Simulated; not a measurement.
# S16Nb8Sn8, r2SCAN: a self-consistent calculation at fixed positions

Program: an electronic-structure code (development build), plane waves with its own PAW datasets. The cell is a slab in vacuum. It was generated, and needn't be a real material.

## Input

Lengths are in Å, energies in eV and positions fractional. Keys for the starting density, mixing and convergence are left out.

```yaml
crystal:
  lattice:
    - [3.36179, 0.0, 0.0]
    - [-0.313105, 17.569879, 0.0]
    - [0.0, 0.0, 27.47686698]
  atoms:
    - { symbol: S, position: [0.537487, 0.161831, 0.37884336] }
    - { symbol: S, position: [0.089028, 0.174075, 0.4831896] }
    - { symbol: S, position: [0.570164, 0.175644, 0.58300708] }
    - { symbol: S, position: [0.089054, 0.183348, 0.68809683] }
    - { symbol: S, position: [0.584135, 0.663566, 0.37728192] }
    - { symbol: S, position: [0.066652, 0.662629, 0.47964027] }
    - { symbol: S, position: [0.626321, 0.673851, 0.58624829] }
    - { symbol: S, position: [0.068771, 0.672991, 0.6875498] }
    - { symbol: S, position: [0.571164, 0.346869, 0.37547115] }
    - { symbol: S, position: [0.081782, 0.351729, 0.47908357] }
    - { symbol: S, position: [0.536732, 0.344438, 0.58136972] }
    - { symbol: S, position: [0.161248, 0.357874, 0.69039582] }
    - { symbol: S, position: [0.571602, 0.847725, 0.37490478] }
    - { symbol: S, position: [0.131873, 0.840985, 0.47778113] }
    - { symbol: S, position: [0.610685, 0.849893, 0.58489375] }
    - { symbol: S, position: [0.08379, 0.859594, 0.68863046] }
    - { symbol: Nb, position: [0.632245, 0.242364, 0.30935114] }
    - { symbol: Nb, position: [0.101899, 0.246456, 0.41011381] }
    - { symbol: Nb, position: [0.555676, 0.264817, 0.51919052] }
    - { symbol: Nb, position: [0.146537, 0.258491, 0.61084207] }
    - { symbol: Nb, position: [0.082424, 0.742524, 0.33518707] }
    - { symbol: Nb, position: [0.599925, 0.758144, 0.4452447] }
    - { symbol: Nb, position: [0.053769, 0.761966, 0.54585406] }
    - { symbol: Nb, position: [0.542303, 0.769927, 0.64969421] }
    - { symbol: Sn, position: [0.500812, 0.007932, 0.37305085] }
    - { symbol: Sn, position: [0.054658, 0.003495, 0.47973851] }
    - { symbol: Sn, position: [0.621878, 0.010564, 0.58066492] }
    - { symbol: Sn, position: [0.046231, 0.010622, 0.68752227] }
    - { symbol: Sn, position: [0.599083, 0.510018, 0.38045838] }
    - { symbol: Sn, position: [0.050867, 0.508216, 0.47266663] }
    - { symbol: Sn, position: [0.640848, 0.509992, 0.58587542] }
    - { symbol: Sn, position: [0.116359, 0.508834, 0.69064887] }
kpoints:
  mp_grid: { grid: [5, 1, 1], shift: [0.5, 0.0, 0.0] }
magnetization:
  spin_polarized: false
scf:
  occupations: { method: fermi_dirac, width: 0.0192 }
  lower_state_search: "off"
hamiltonian:
  pseudopotentials: { kind: paw }
  xc: r2scan
efield:
  axis: 3
  dipole_correction: true
basis:
  ecutwfc: 500
```

## Result

- Free energy: -99324.3564 eV per cell, -3103.8861 eV per atom (its zero depends on the PAW datasets)
- Energy extrapolated to zero smearing: -99324.3403 eV per cell
- Valence electrons: 312
- k-points at the start of the run: 3
- Spin: not polarised

Electrons near each atom are the smooth valence density's integral over a sphere (radii in Å: S 1.32, Nb 1.40, Sn 1.40). The spheres may overlap, only waves up to 11 Å⁻¹ are summed, and the values aren't ionic charges.

| Atom | Electrons |
|---|---|
| S 1 | 5.66 |
| S 2 | 5.53 |
| S 3 | 5.74 |
| S 4 | 5.06 |
| S 5 | 5.52 |
| S 6 | 5.46 |
| S 7 | 5.49 |
| S 8 | 5.24 |
| S 9 | 5.34 |
| S 10 | 5.44 |
| S 11 | 5.87 |
| S 12 | 5.04 |
| S 13 | 5.34 |
| S 14 | 5.67 |
| S 15 | 5.61 |
| S 16 | 5.34 |
| Nb 17 | 11.09 |
| Nb 18 | 11.49 |
| Nb 19 | 11.74 |
| Nb 20 | 11.78 |
| Nb 21 | 11.14 |
| Nb 22 | 11.48 |
| Nb 23 | 11.52 |
| Nb 24 | 11.39 |
| Sn 25 | 12.04 |
| Sn 26 | 12.05 |
| Sn 27 | 12.07 |
| Sn 28 | 11.99 |
| Sn 29 | 12.12 |
| Sn 30 | 12.12 |
| Sn 31 | 12.02 |
| Sn 32 | 11.99 |

Long-wave Fourier components of the smooth valence density, as its integral over the cell times exp(-iG·r), in electrons:

| h k l | d, Å | Re | Im |
|---|---|---|---|
| 0 0 1 | 27.477 | -229 | 20.1 |
| 0 1 0 | 17.570 | 0.81 | -0.03 |
| 0 1 1 | 14.802 | -7.24 | -0.44 |
| 0 1 -1 | 14.802 | 6.38 | -0.53 |
| 0 0 2 | 13.738 | 59.0 | -9.63 |
| 0 1 2 | 10.823 | 2.88 | -1.65 |
| 0 1 -2 | 10.823 | -3.97 | 1.61 |
| 0 0 3 | 9.159 | 49.4 | -16.1 |
| 0 2 0 | 8.785 | -28.8 | 0.35 |
| 0 2 1 | 8.368 | 16.8 | 16.7 |
| 0 2 -1 | 8.368 | 27.5 | -19.4 |
| 0 1 3 | 8.122 | 7.46 | 6.29 |
| 0 1 -3 | 8.122 | -5.04 | -1.00 |
| 0 2 2 | 7.401 | -1.18 | -4.11 |

This state isn't known to be the ground state.
